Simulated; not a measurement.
# Sn2Hg2Na4, r2SCAN: a self-consistent calculation at fixed positions

Program: an electronic-structure code (development build), plane waves with its own PAW datasets. The cell is a known structure type with other elements put in, at an estimated volume. It was generated, and needn't be a real material.

## Input

Lengths are in Å, energies in eV and positions fractional. Keys for the starting density, mixing and convergence are left out.

```yaml
crystal:
  lattice:
    - [5.00013, 4.036027, 0.0]
    - [5.00013, -4.036027, 0.0]
    - [0.0, 0.0, -5.983707]
  atoms:
    - { symbol: Sn, position: [0.76858, 0.23142, 0.75] }
    - { symbol: Sn, position: [0.23142, 0.76858, 0.25] }
    - { symbol: Hg, position: [0.5, 0.5, 0.0] }
    - { symbol: Hg, position: [0.5, 0.5, 0.5] }
    - { symbol: Na, position: [0.31534, 0.03424, 0.75] }
    - { symbol: Na, position: [0.68466, 0.96576, 0.25] }
    - { symbol: Na, position: [0.03424, 0.31534, 0.25] }
    - { symbol: Na, position: [0.96576, 0.68466, 0.75] }
kpoints:
  mp_grid: { grid: [3, 3, 3], shift: [0.5, 0.5, 0.5] }
magnetization:
  spin_polarized: false
scf:
  occupations: { method: fermi_dirac }
  lower_state_search: "off"
hamiltonian:
  pseudopotentials: { kind: paw }
  xc: r2scan
basis:
  ecutwfc: 500
```

## Result

- Free energy: -45688.9964 eV per cell, -5711.1245 eV per atom (its zero depends on the PAW datasets)
- Energy extrapolated to zero smearing: -45688.9920 eV per cell
- Valence electrons: 104
- k-points at the start of the run: 8
- Spin: not polarised

Electrons near each atom are the smooth valence density's integral over a sphere (radii in Å: Sn 1.40, Hg 1.40, Na 1.40). The spheres may overlap, only waves up to 11 Å⁻¹ are summed, and the values aren't ionic charges.

| Atom | Electrons |
|---|---|
| Sn 1 | 12.36 |
| Sn 2 | 12.36 |
| Hg 3 | 18.72 |
| Hg 4 | 18.72 |
| Na 5 | 8.18 |
| Na 6 | 8.18 |
| Na 7 | 8.18 |
| Na 8 | 8.18 |

Long-wave Fourier components of the smooth valence density, as its integral over the cell times exp(-iG·r), in electrons:

| h k l | d, Å | Re | Im |
|---|---|---|---|
| 0 1 0 | 6.281 | -23.2 | 0.00 |
| 1 0 0 | 6.281 | -23.2 | 0.00 |
| 1 1 0 | 5.000 | 37.8 | 0.00 |
| 0 1 1 | 4.332 | 10.6 | 0.00 |
| 0 1 -1 | 4.332 | -10.6 | 0.00 |
| 1 0 1 | 4.332 | -10.6 | 0.00 |
| 1 0 -1 | 4.332 | 10.6 | 0.00 |
| 1 -1 0 | 4.036 | 4.79 | 0.00 |
| 1 -1 1 | 3.346 | 23.0 | 0.00 |
| 1 -1 -1 | 3.346 | -23.0 | 0.00 |
| 0 2 0 | 3.141 | 12.6 | 0.00 |
| 2 0 0 | 3.141 | 12.6 | 0.00 |
| 1 2 0 | 3.081 | -40.4 | 0.00 |
| 2 1 0 | 3.081 | -40.4 | 0.00 |

This state isn't known to be the ground state.
